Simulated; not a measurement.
# S4Li2Cr2, r2SCAN +U: a self-consistent calculation at fixed positions

Program: an electronic-structure code (development build), plane waves with its own PAW datasets. The cell is a known structure type with other elements put in, at an estimated volume. It was generated, and needn't be a real material.

## Input

Lengths are in Å, energies in eV and positions fractional. Keys for the starting density, mixing and convergence are left out.

```yaml
crystal:
  lattice:
    - [1.61177684, 2.79167846, 0.0]
    - [-1.61177684, 2.79167846, 0.0]
    - [0.0, 0.0, 12.4838905]
  atoms:
    - { symbol: S, position: [0.3333, 0.3334, 0.128] }
    - { symbol: S, position: [0.6666, 0.6667, 0.628] }
    - { symbol: S, position: [0.3333, 0.3334, 0.372] }
    - { symbol: S, position: [0.6667, 0.6667, 0.872] }
    - { symbol: Li, position: [0.0, 0.0, 0.0] }
    - { symbol: Li, position: [0.0, 0.0, 0.5] }
    - { symbol: Cr, position: [0.0, 0.0, 0.25] }
    - { symbol: Cr, position: [0.0, 0.0, 0.75] }
kpoints:
  mp_grid: { grid: [6, 6, 2], shift: [0.0, 0.0, 0.5] }
magnetization:
  spin_polarized: true
scf:
  occupations: { method: fermi_dirac }
hamiltonian:
  pseudopotentials: { kind: paw }
  xc: r2scan
  hubbard:
    projectors: all-electron-ortho-atomic
    sites: [{ species: Cr, l: d, u_eff: 3.53 }]
basis:
  ecutwfc: 500
```

## Result

- Free energy: -10802.4393 eV per cell, -1350.3049 eV per atom (its zero depends on the PAW datasets)
- Energy extrapolated to zero smearing: -10802.4056 eV per cell
- Valence electrons: 58
- k-points at the start of the run: 21
- Spin: collinear
- Total spin moment of the cell: about 6.0 μB

Electrons near each atom are the smooth valence density's integral over a sphere (radii in Å: S 1.32, Li 1.40, Cr 1.40). The spheres may overlap, only waves up to 11 Å⁻¹ are summed, and the values aren't ionic charges. The spin moments are the program's own, from other spheres that don't overlap.

| Atom | Electrons | Spin moment, μB |
|---|---|---|
| S 1 | 5.54 | -0.22 |
| S 2 | 5.54 | -0.22 |
| S 3 | 5.54 | -0.22 |
| S 4 | 5.54 | -0.22 |
| Li 5 | 3.09 | -0.01 |
| Li 6 | 3.09 | -0.01 |
| Cr 7 | 13.48 | 3.12 |
| Cr 8 | 13.48 | 3.12 |

Long-wave Fourier components of the smooth valence density, as the integral over the cell of the density times exp(-iG·r), in electrons:

| h k l | d, Å | Re | Im |
|---|---|---|---|
| 0 0 2 | 6.242 | -20.6 | 0.00 |
| 0 0 4 | 3.121 | 11.5 | 0.00 |
| 0 1 0 | 2.792 | 16.8 | 0.00 |
| 1 0 0 | 2.792 | 16.8 | 0.00 |
| 1 1 0 | 2.792 | 16.8 | 0.00 |
| 0 1 1 | 2.724 | -5.59 | 0.00 |
| 0 1 -1 | 2.724 | 5.59 | 0.00 |
| 1 0 1 | 2.724 | -5.59 | 0.00 |
| 1 0 -1 | 2.724 | 5.59 | 0.00 |
| 1 1 1 | 2.724 | 5.59 | 0.00 |
| 1 1 -1 | 2.724 | -5.59 | 0.00 |
| 0 1 2 | 2.548 | -13.1 | 0.00 |
| 0 1 -2 | 2.548 | -13.1 | 0.00 |
| 1 0 2 | 2.548 | -13.1 | 0.00 |

This state isn't known to be the ground state.
